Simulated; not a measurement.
# Mn2F8Sr2, PBE: a self-consistent calculation at fixed positions

Program: an electronic-structure code (development build), plane waves with its own PAW datasets. The cell is a known structure type with other elements put in, then strained and with its atoms displaced. It was generated, and needn't be a real material.

## Input

Lengths are in Å, energies in eV and positions fractional. Keys for the starting density, mixing and convergence are left out.

```yaml
crystal:
  lattice:
    - [-0.0823, 5.814733, -0.229088]
    - [5.810084, -0.0823, 0.068687]
    - [2.797783, 3.086703, -5.534216]
  atoms:
    - { symbol: Mn, position: [0.986532, 0.97276, 0.971282] }
    - { symbol: Mn, position: [0.49868, 0.496461, 0.995989] }
    - { symbol: F, position: [0.481538, 0.470153, 0.710266] }
    - { symbol: F, position: [0.518201, 0.152924, 0.307971] }
    - { symbol: F, position: [0.823633, 0.820684, 0.739717] }
    - { symbol: F, position: [0.204276, 0.53486, 0.274428] }
    - { symbol: F, position: [0.916655, 0.28507, 0.784067] }
    - { symbol: F, position: [0.065596, 0.062447, 0.259808] }
    - { symbol: F, position: [0.274178, 0.926598, 0.772071] }
    - { symbol: F, position: [0.68255, 0.732374, 0.223785] }
    - { symbol: Sr, position: [0.77499, 0.261977, 0.541089] }
    - { symbol: Sr, position: [0.255763, 0.747841, 0.496592] }
kpoints:
  mp_grid: { grid: [4, 4, 4], shift: [0.0, 0.5, 0.5] }
magnetization:
  spin_polarized: false
scf:
  occupations: { method: fermi_dirac }
  lower_state_search: "off"
hamiltonian:
  pseudopotentials: { kind: paw }
  xc: pbe
basis:
  ecutwfc: 420
```

## Result

- Free energy: -21358.5878 eV per cell, -1779.8823 eV per atom (its zero depends on the PAW datasets)
- Energy extrapolated to zero smearing: -21358.2630 eV per cell
- Valence electrons: 106
- k-points at the start of the run: 32
- Spin: not polarised

Electrons near each atom are the smooth valence density's integral over a sphere (radii in Å: Mn 1.40, F 0.96, Sr 1.40). The spheres may overlap, only waves up to 11 Å⁻¹ are summed, and the values aren't ionic charges.

| Atom | Electrons |
|---|---|
| Mn 1 | 15.33 |
| Mn 2 | 14.08 |
| F 3 | 6.72 |
| F 4 | 6.69 |
| F 5 | 6.70 |
| F 6 | 6.74 |
| F 7 | 6.73 |
| F 8 | 6.65 |
| F 9 | 6.78 |
| F 10 | 6.76 |
| Sr 11 | 8.15 |
| Sr 12 | 8.13 |

Long-wave Fourier components of the smooth valence density, as its integral over the cell times exp(-iG·r), in electrons:

| h k l | d, Å | Re | Im |
|---|---|---|---|
| 0 0 1 | 5.440 | 8.71 | 4.42 |
| 1 0 1 | 5.295 | -3.80 | 7.11 |
| 0 1 0 | 5.171 | 2.73 | 3.10 |
| 0 1 1 | 5.076 | 1.67 | 3.59 |
| 1 0 0 | 4.957 | 0.53 | 0.58 |
| 1 -1 0 | 4.160 | 21.1 | 1.16 |
| 1 1 1 | 4.049 | 18.9 | 12.3 |
| 1 -1 1 | 3.427 | 35.5 | 0.12 |
| 1 1 2 | 3.312 | 26.9 | 4.69 |
| 1 -1 -1 | 3.194 | 26.7 | -0.77 |
| 1 0 2 | 3.191 | 4.46 | 5.59 |
| 1 1 0 | 3.188 | 32.3 | 0.83 |
| 0 1 -1 | 3.107 | 0.88 | 2.90 |
| 0 1 2 | 3.046 | -0.98 | 7.54 |

This state isn't known to be the ground state.
